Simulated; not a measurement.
# O2VLi, B3LYP: a self-consistent calculation at fixed positions

Program: an electronic-structure code (development build), plane waves with its own PAW datasets. The cell is a known structure type with other elements put in, at an estimated volume. It was generated, and needn't be a real material.

## Input

Lengths are in Å, energies in eV and positions fractional. Keys for the starting density, mixing and convergence are left out.

```yaml
crystal:
  lattice:
    - [2.855705, 0.0, 0.0]
    - [-1.427852, 2.473113, 0.0]
    - [-1.427852, 0.824371, 4.729917]
  atoms:
    - { symbol: O, position: [0.2417, 0.7583, 0.7251] }
    - { symbol: O, position: [0.7583, 0.2417, 0.2749] }
    - { symbol: V, position: [0.5, 0.5, 0.5], spin: 2.0 }
    - { symbol: Li, position: [0.0, 0.0, 0.0] }
kpoints:
  mp_grid: { grid: [7, 7, 4], shift: [0, 0, 0] }
magnetization:
  spin_polarized: true
scf:
  occupations: { method: gaussian, width: 0.0384 }
hamiltonian:
  pseudopotentials: { kind: paw }
  xc: b3lyp
basis:
  ecutwfc: 420
```

## Result

- Free energy: -4266.5184 eV per cell, -1066.6296 eV per atom (its zero depends on the PAW datasets)
- Energy extrapolated to zero smearing: -4266.5184 eV per cell
- Valence electrons: 28
- k-points at the start of the run: 60
- Spin: collinear
- Total spin moment of the cell: about 2.0 μB

Electrons near each atom are the smooth valence density's integral over a sphere (radii in Å: O 0.95, V 1.40, Li 1.40). The spheres may overlap, only waves up to 11 Å⁻¹ are summed, and the values aren't ionic charges. The spin moments are the program's own, from other spheres that don't overlap.

| Atom | Electrons | Spin moment, μB |
|---|---|---|
| O 1 | 5.88 | 0.05 |
| O 2 | 5.88 | 0.05 |
| V 3 | 13.36 | 1.49 |
| Li 4 | 3.48 | 0.00 |

Long-wave Fourier components of the smooth valence density, as its integral over the cell times exp(-iG·r), in electrons:

| h k l | d, Å | Re | Im |
|---|---|---|---|
| 0 0 1 | 4.730 | -9.84 | 0.00 |
| 0 1 0 | 2.436 | -4.92 | 0.00 |
| 1 0 0 | 2.436 | -4.92 | 0.00 |
| 1 -1 -1 | 2.436 | -4.92 | 0.00 |
| 0 0 2 | 2.365 | 1.42 | 0.00 |
| 0 1 1 | 2.335 | 1.00 | 0.00 |
| 1 0 -1 | 2.335 | 1.00 | 0.00 |
| 1 -1 0 | 2.335 | 1.00 | 0.00 |
| 0 1 -1 | 2.029 | 13.5 | 0.00 |
| 1 0 1 | 2.029 | 13.5 | 0.00 |
| 1 -1 -2 | 2.029 | 13.5 | 0.00 |
| 0 1 2 | 1.865 | -2.46 | 0.00 |
| 1 0 -2 | 1.865 | -2.46 | 0.00 |
| 1 -1 1 | 1.865 | -2.46 | 0.00 |

This state isn't known to be the ground state. A hybrid can settle in a wrong state on a partly filled d or f shell, so these values are doubtful.
